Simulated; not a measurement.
# Rh3BGd, PBE: a self-consistent calculation at fixed positions

Program: an electronic-structure code (development build), plane waves with its own PAW datasets. The cell is strained, with displaced atoms. It was generated, and needn't be a real material.

## Input

Lengths are in Å, energies in eV and positions fractional. Keys for the starting density, mixing and convergence are left out.

```yaml
crystal:
  lattice:
    - [4.209476, 0.004404, -0.008768]
    - [0.004404, 4.129984, 0.02508]
    - [-0.008768, 0.02508, 4.143209]
  atoms:
    - { symbol: Rh, position: [0.013816, 0.526126, 0.488048], spin: 1.0 }
    - { symbol: Rh, position: [0.497897, 0.011195, 0.484519], spin: -1.0 }
    - { symbol: Rh, position: [0.497649, 0.506098, 0.014266], spin: 1.0 }
    - { symbol: B, position: [0.507883, 0.511645, 0.514278], spin: 0.0 }
    - { symbol: Gd, position: [0.995652, 0.009614, 0.012288], spin: -7.0 }
kpoints:
  mp_grid: { grid: [4, 4, 4], shift: [0.5, 0.0, 0.0] }
magnetization:
  spin_polarized: true
scf:
  occupations: { method: fermi_dirac, width: 0.119 }
hamiltonian:
  pseudopotentials: { kind: paw }
  xc: pbe
basis:
  ecutwfc: 420
```

## Result

- Free energy: -28700.4315 eV per cell, -5740.0863 eV per atom (its zero depends on the PAW datasets)
- Energy extrapolated to zero smearing: -28700.3563 eV per cell
- Valence electrons: 72
- k-points at the start of the run: 32
- Spin: collinear
- Total spin moment of the cell: about -7.0 μB

Electrons near each atom are the smooth valence density's integral over a sphere (radii in Å: Rh 1.40, B 1.15, Gd 1.40). The spheres may overlap, only waves up to 11 Å⁻¹ are summed, and the values aren't ionic charges. The spin moments are the program's own, from other spheres that don't overlap.

| Atom | Electrons | Spin moment, μB |
|---|---|---|
| Rh 1 | 16.51 | 0.01 |
| Rh 2 | 16.55 | 0.01 |
| Rh 3 | 16.55 | 0.01 |
| B 4 | 3.48 | 0.00 |
| Gd 5 | 15.92 | -6.92 |

Long-wave Fourier components of the smooth valence density, as its integral over the cell times exp(-iG·r), in electrons:

| h k l | d, Å | Re | Im |
|---|---|---|---|
| 1 0 0 | 4.209 | -2.12 | -1.07 |
| 0 0 1 | 4.143 | -2.05 | -4.31 |
| 0 1 0 | 4.130 | -1.92 | 1.09 |
| 1 0 -1 | 2.959 | 1.11 | 0.86 |
| 1 1 0 | 2.951 | 1.33 | 2.49 |
| 1 0 1 | 2.946 | 0.94 | 1.38 |
| 1 -1 0 | 2.945 | 1.01 | -0.21 |
| 0 1 1 | 2.943 | 0.93 | -1.50 |
| 0 1 -1 | 2.907 | 0.83 | -1.07 |
| 1 -1 -1 | 2.413 | 33.0 | 2.38 |
| 1 1 1 | 2.410 | 32.9 | -2.86 |
| 1 1 -1 | 2.397 | 32.4 | -3.09 |
| 1 -1 1 | 2.387 | 32.5 | 2.64 |
| 2 0 0 | 2.105 | 29.0 | -0.54 |

This state isn't known to be the ground state.
